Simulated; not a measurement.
# In2As2Ca4, r2SCAN: a self-consistent calculation at fixed positions

Program: an electronic-structure code (development build), plane waves with its own PAW datasets. The cell is a known structure type with other elements put in, at an estimated volume. It was generated, and needn't be a real material.

## Input

Lengths are in Å, energies in eV and positions fractional. Keys for the starting density, mixing and convergence are left out.

```yaml
crystal:
  lattice:
    - [1.891186, 3.275627, 0.0]
    - [-1.891186, 3.275627, 0.0]
    - [0.0, 0.0, 21.639797]
  atoms:
    - { symbol: In, position: [0.3333, 0.3334, 0.75] }
    - { symbol: In, position: [0.6666, 0.6667, 0.25] }
    - { symbol: As, position: [0.0, 0.0, 0.0] }
    - { symbol: As, position: [0.0, 0.0, 0.5] }
    - { symbol: Ca, position: [0.3333, 0.3334, 0.0826] }
    - { symbol: Ca, position: [0.6666, 0.6667, 0.5826] }
    - { symbol: Ca, position: [0.3333, 0.3334, 0.4174] }
    - { symbol: Ca, position: [0.6667, 0.6667, 0.9174] }
kpoints:
  mp_grid: { grid: [6, 6, 1], shift: [0.0, 0.0, 0.5] }
magnetization:
  spin_polarized: false
scf:
  occupations: { method: fermi_dirac, width: 0.0543 }
  lower_state_search: "off"
hamiltonian:
  pseudopotentials: { kind: paw }
  xc: r2scan
basis:
  ecutwfc: 500
```

## Result

- Free energy: -28243.3348 eV per cell, -3530.4169 eV per atom (its zero depends on the PAW datasets)
- Energy extrapolated to zero smearing: -28243.2943 eV per cell
- Valence electrons: 96
- k-points at the start of the run: 20
- Spin: not polarised

Electrons near each atom are the smooth valence density's integral over a sphere (radii in Å: In 1.40, As 1.40, Ca 1.40). The spheres may overlap, only waves up to 11 Å⁻¹ are summed, and the values aren't ionic charges.

| Atom | Electrons |
|---|---|
| In 1 | 11.22 |
| In 2 | 11.22 |
| As 3 | 14.30 |
| As 4 | 14.30 |
| Ca 5 | 8.47 |
| Ca 6 | 8.47 |
| Ca 7 | 8.47 |
| Ca 8 | 8.47 |

Long-wave Fourier components of the smooth valence density, as its integral over the cell times exp(-iG·r), in electrons:

| h k l | d, Å | Re | Im |
|---|---|---|---|
| 0 0 2 | 10.820 | 23.4 | 0.00 |
| 0 0 4 | 5.410 | 33.2 | 0.00 |
| 0 0 6 | 3.607 | -19.9 | 0.00 |
| 0 1 0 | 3.276 | 1.54 | 0.01 |
| 1 0 0 | 3.276 | 1.55 | 0.00 |
| 1 1 0 | 3.276 | 1.55 | 0.00 |
| 0 1 1 | 3.239 | 3.62 | 0.00 |
| 0 1 -1 | 3.239 | -3.62 | 0.00 |
| 1 0 1 | 3.239 | 3.62 | 0.00 |
| 1 0 -1 | 3.239 | -3.61 | 0.00 |
| 1 1 1 | 3.239 | -3.62 | 0.00 |
| 1 1 -1 | 3.239 | 3.62 | 0.00 |
| 0 1 2 | 3.135 | 22.8 | 0.00 |
| 0 1 -2 | 3.135 | 22.8 | 0.00 |

This state isn't known to be the ground state.
